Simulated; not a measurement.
# Zn2Fe4O8, PBE +U: a self-consistent calculation at fixed positions

Program: an electronic-structure code (development build), plane waves with its own PAW datasets. The cell matches entry 9012441 of the Crystallography Open Database, at 1.027 times its volume per atom.

## Input

Lengths are in Å, energies in eV and positions fractional. Keys for the starting density, mixing and convergence are left out.

```yaml
crystal:
  lattice:
    - [0.0, 4.24563702, 4.24563702]
    - [4.24563702, 0.0, 4.24563702]
    - [4.24563702, 4.24563702, 0.0]
  atoms:
    - { symbol: Zn, position: [0.0, 0.0, 0.0] }
    - { symbol: Zn, position: [0.25, 0.25, 0.25] }
    - { symbol: Fe, position: [0.625, 0.625, 0.625] }
    - { symbol: Fe, position: [0.125, 0.625, 0.625] }
    - { symbol: Fe, position: [0.625, 0.625, 0.125] }
    - { symbol: Fe, position: [0.625, 0.125, 0.625] }
    - { symbol: O, position: [0.38, 0.38, 0.38] }
    - { symbol: O, position: [0.39, 0.87, 0.87] }
    - { symbol: O, position: [0.38, 0.38, 0.86] }
    - { symbol: O, position: [0.87, 0.39, 0.87] }
    - { symbol: O, position: [0.86, 0.38, 0.38] }
    - { symbol: O, position: [0.87, 0.87, 0.87] }
    - { symbol: O, position: [0.38, 0.86, 0.38] }
    - { symbol: O, position: [0.87, 0.87, 0.39] }
kpoints:
  mp_grid: { grid: [4, 4, 4], shift: [0.0, 0.0, 0.0] }
magnetization:
  spin_polarized: true
scf:
  occupations: { method: fermi_dirac }
hamiltonian:
  pseudopotentials: { kind: paw }
  xc: pbe
  hubbard:
    projectors: all-electron-ortho-atomic
    sites: [{ species: Fe, l: d, u_eff: 5.98 }]
basis:
  ecutwfc: 420
```

## Result

- Free energy: -29088.1486 eV per cell, -2077.7249 eV per atom (its zero depends on the PAW datasets)
- Energy extrapolated to zero smearing: -29088.1485 eV per cell
- Valence electrons: 136
- k-points at the start of the run: 8
- Spin: collinear
- Total spin moment of the cell: about 20.0 μB

Electrons near each atom are the smooth valence density's integral over a sphere (radii in Å: Zn 1.40, Fe 1.40, O 0.95). The spheres may overlap, only waves up to 11 Å⁻¹ are summed, and the values aren't ionic charges. The spin moments are the program's own, from other spheres that don't overlap.

| Atom | Electrons | Spin moment, μB |
|---|---|---|
| Zn 1 | 12.14 | 0.04 |
| Zn 2 | 12.14 | 0.04 |
| Fe 3 | 15.45 | 4.01 |
| Fe 4 | 15.45 | 4.01 |
| Fe 5 | 15.45 | 4.01 |
| Fe 6 | 15.45 | 4.01 |
| O 7 | 5.71 | 0.28 |
| O 8 | 5.71 | 0.28 |
| O 9 | 5.71 | 0.28 |
| O 10 | 5.71 | 0.28 |
| O 11 | 5.71 | 0.28 |
| O 12 | 5.71 | 0.28 |
| O 13 | 5.71 | 0.28 |
| O 14 | 5.71 | 0.28 |

Long-wave Fourier components of the smooth valence density, as its integral over the cell times exp(-iG·r), in electrons:

| h k l | d, Å | Re | Im |
|---|---|---|---|
| 0 0 1 | 4.902 | -10.4 | 10.4 |
| 0 1 0 | 4.902 | -10.4 | 10.4 |
| 1 0 0 | 4.902 | -10.4 | 10.4 |
| 1 1 1 | 4.902 | -10.4 | -10.4 |
| 0 1 -1 | 3.002 | 16.9 | 0.00 |
| 1 0 -1 | 3.002 | 16.9 | 0.00 |
| 1 1 2 | 3.002 | 16.9 | 0.00 |
| 1 2 1 | 3.002 | 16.9 | 0.00 |
| 1 -1 0 | 3.002 | 16.9 | 0.00 |
| 2 1 1 | 3.002 | 16.9 | 0.00 |
| 1 1 -1 | 2.560 | 21.6 | -21.6 |
| 1 2 0 | 2.560 | 21.6 | 21.6 |
| 2 1 0 | 2.560 | 21.6 | 21.6 |
| 2 2 1 | 2.560 | 21.6 | -21.6 |

This state isn't known to be the ground state.
